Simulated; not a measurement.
# In2Sb4S8Cl2, LDA: a self-consistent calculation at fixed positions

Program: an electronic-structure code (development build), plane waves with its own PAW datasets. The cell is a slab in vacuum. It was generated, and needn't be a real material.

## Input

Lengths are in Å, energies in eV and positions fractional. Keys for the starting density, mixing and convergence are left out.

```yaml
crystal:
  lattice:
    - [10.2378, 0.0, 0.0]
    - [-4.899488, 10.355479, 0.0]
    - [0.0, 0.0, 21.04353497]
  atoms:
    - { symbol: In, position: [0.838259, 0.608019, 0.57461549] }
    - { symbol: In, position: [0.068148, 0.470253, 0.50621122] }
    - { symbol: Sb, position: [0.688841, 0.789715, 0.44223382] }
    - { symbol: Sb, position: [0.291373, 0.23477, 0.44952018] }
    - { symbol: Sb, position: [0.640935, 0.105226, 0.5016644] }
    - { symbol: Sb, position: [0.256742, 0.929454, 0.571931] }
    - { symbol: S, position: [0.452798, 0.169352, 0.55961018] }
    - { symbol: S, position: [0.472585, 0.879236, 0.49229975] }
    - { symbol: S, position: [0.831895, 0.008429, 0.42903087] }
    - { symbol: S, position: [0.182572, 0.01303, 0.46109296] }
    - { symbol: S, position: [0.787904, 0.797977, 0.54695344] }
    - { symbol: S, position: [0.099496, 0.228213, 0.52139084] }
    - { symbol: Cl, position: [0.650062, 0.484361, 0.46346271] }
    - { symbol: Cl, position: [0.339694, 0.53877, 0.41506153] }
    - { symbol: S, position: [0.892465, 0.410656, 0.58493848] }
    - { symbol: S, position: [0.053122, 0.650654, 0.47875383] }
kpoints:
  mp_grid: { grid: [2, 2, 1], shift: [0.5, 0.5, 0.0] }
magnetization:
  spin_polarized: false
scf:
  occupations: { method: fermi_dirac }
hamiltonian:
  pseudopotentials: { kind: paw }
  xc: lda
basis:
  ecutwfc: 420
```

## Result

- Free energy: -45297.3909 eV per cell, -2831.0869 eV per atom (its zero depends on the PAW datasets)
- Energy extrapolated to zero smearing: -45297.3170 eV per cell
- Valence electrons: 148
- k-points at the start of the run: 2
- Spin: not polarised

Electrons near each atom are the smooth valence density's integral over a sphere (radii in Å: In 1.40, Sb 1.40, S 1.32, Cl 1.28). The spheres may overlap, only waves up to 11 Å⁻¹ are summed, and the values aren't ionic charges.

| Atom | Electrons |
|---|---|
| In 1 | 11.30 |
| In 2 | 11.58 |
| Sb 3 | 13.02 |
| Sb 4 | 12.99 |
| Sb 5 | 12.87 |
| Sb 6 | 12.77 |
| S 7 | 5.09 |
| S 8 | 5.08 |
| S 9 | 5.18 |
| S 10 | 5.22 |
| S 11 | 5.20 |
| S 12 | 5.06 |
| Cl 13 | 6.06 |
| Cl 14 | 6.05 |
| S 15 | 5.22 |
| S 16 | 5.24 |

Long-wave Fourier components of the smooth valence density, as its integral over the cell times exp(-iG·r), in electrons:

| h k l | d, Å | Re | Im |
|---|---|---|---|
| 0 0 1 | 21.044 | -138 | 0.38 |
| 0 0 2 | 10.522 | 110 | 0.20 |
| 0 1 0 | 10.355 | 6.15 | 2.91 |
| 0 1 1 | 9.291 | -7.81 | -1.90 |
| 0 1 -1 | 9.291 | -4.89 | -1.49 |
| 1 0 0 | 9.254 | 1.37 | 2.31 |
| 1 -1 0 | 9.100 | -0.02 | -11.7 |
| 1 0 1 | 8.471 | -2.64 | 5.40 |
| 1 0 -1 | 8.471 | 0.44 | -9.74 |
| 1 -1 1 | 8.352 | 16.6 | -4.14 |
| 1 -1 -1 | 8.352 | -14.8 | 24.3 |
| 0 1 2 | 7.380 | 9.34 | -1.29 |
| 0 1 -2 | 7.380 | 3.93 | -1.91 |
| 0 0 3 | 7.014 | -72.8 | -2.19 |

This state isn't known to be the ground state.
